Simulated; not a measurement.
# Re8Zr4, LDA with spin-orbit coupling: a self-consistent calculation at fixed positions

Program: an electronic-structure code (development build), plane waves with its own PAW datasets. The cell is a known structure type with other elements put in, at an estimated volume. It was generated, and needn't be a real material.

## Input

Lengths are in Å, energies in eV and positions fractional. Keys for the starting density, mixing and convergence are left out.

```yaml
crystal:
  lattice:
    - [2.651978, 4.593359, 0.0]
    - [-2.651978, 4.593359, 0.0]
    - [0.0, 0.0, 8.600476]
  atoms:
    - { symbol: Re, position: [0.829, 0.829, 0.25] }
    - { symbol: Re, position: [0.171, 0.658, 0.75] }
    - { symbol: Re, position: [0.342, 0.829, 0.25] }
    - { symbol: Re, position: [0.171, 0.171, 0.75] }
    - { symbol: Re, position: [0.829, 0.342, 0.25] }
    - { symbol: Re, position: [0.658, 0.171, 0.75] }
    - { symbol: Zr, position: [0.3333, 0.3334, 0.057] }
    - { symbol: Zr, position: [0.6666, 0.6667, 0.557] }
    - { symbol: Zr, position: [0.3333, 0.3334, 0.443] }
    - { symbol: Zr, position: [0.6667, 0.6667, 0.943] }
    - { symbol: Re, position: [0.0, 0.0, 0.0] }
    - { symbol: Re, position: [0.0, 0.0, 0.5] }
kpoints:
  mp_grid: { grid: [4, 4, 2], shift: [0.0, 0.0, 0.0] }
magnetization:
  noncollinear: true
  spin_orbit: true
scf:
  occupations: { method: fermi_dirac, width: 0.0245 }
hamiltonian:
  pseudopotentials: { kind: paw_fr }
  xc: lda
basis:
  ecutwfc: 420
```

## Result

- Free energy: -101385.2002 eV per cell, -8448.7667 eV per atom (its zero depends on the PAW datasets)
- Energy extrapolated to zero smearing: -101385.1915 eV per cell
- Valence electrons: 168
- k-points at the start of the run: 14
- Spin: spinor wavefunctions, with every site's spin moment under 0.01 μB

Electrons near each atom are the smooth valence density's integral over a sphere (radii in Å: Re 1.40, Zr 1.40). The spheres may overlap, only waves up to 11 Å⁻¹ are summed, and the values aren't ionic charges.

| Atom | Electrons |
|---|---|
| Re 1 | 13.92 |
| Re 2 | 13.92 |
| Re 3 | 13.92 |
| Re 4 | 13.92 |
| Re 5 | 13.91 |
| Re 6 | 13.92 |
| Zr 7 | 10.04 |
| Zr 8 | 10.04 |
| Zr 9 | 10.04 |
| Zr 10 | 10.04 |
| Re 11 | 13.89 |
| Re 12 | 13.89 |

Long-wave Fourier components of the smooth valence density, as its integral over the cell times exp(-iG·r), in electrons:

| h k l | d, Å | Re | Im |
|---|---|---|---|
| 0 1 0 | 4.593 | 14.9 | 0.01 |
| 1 0 0 | 4.593 | 14.9 | 0.00 |
| 1 1 0 | 4.593 | 14.9 | 0.00 |
| 0 0 2 | 4.300 | -19.2 | 0.00 |
| 0 1 1 | 4.052 | 10.0 | 0.00 |
| 0 1 -1 | 4.052 | -10.0 | 0.00 |
| 1 0 1 | 4.052 | 10.0 | 0.00 |
| 1 0 -1 | 4.052 | -10.0 | 0.00 |
| 1 1 1 | 4.052 | -10.0 | 0.00 |
| 1 1 -1 | 4.052 | 10.0 | 0.00 |
| 0 1 2 | 3.139 | 0.94 | 0.00 |
| 0 1 -2 | 3.139 | 0.94 | 0.00 |
| 1 0 2 | 3.139 | 0.94 | 0.00 |
| 1 0 -2 | 3.139 | 0.95 | 0.00 |

This state isn't known to be the ground state.
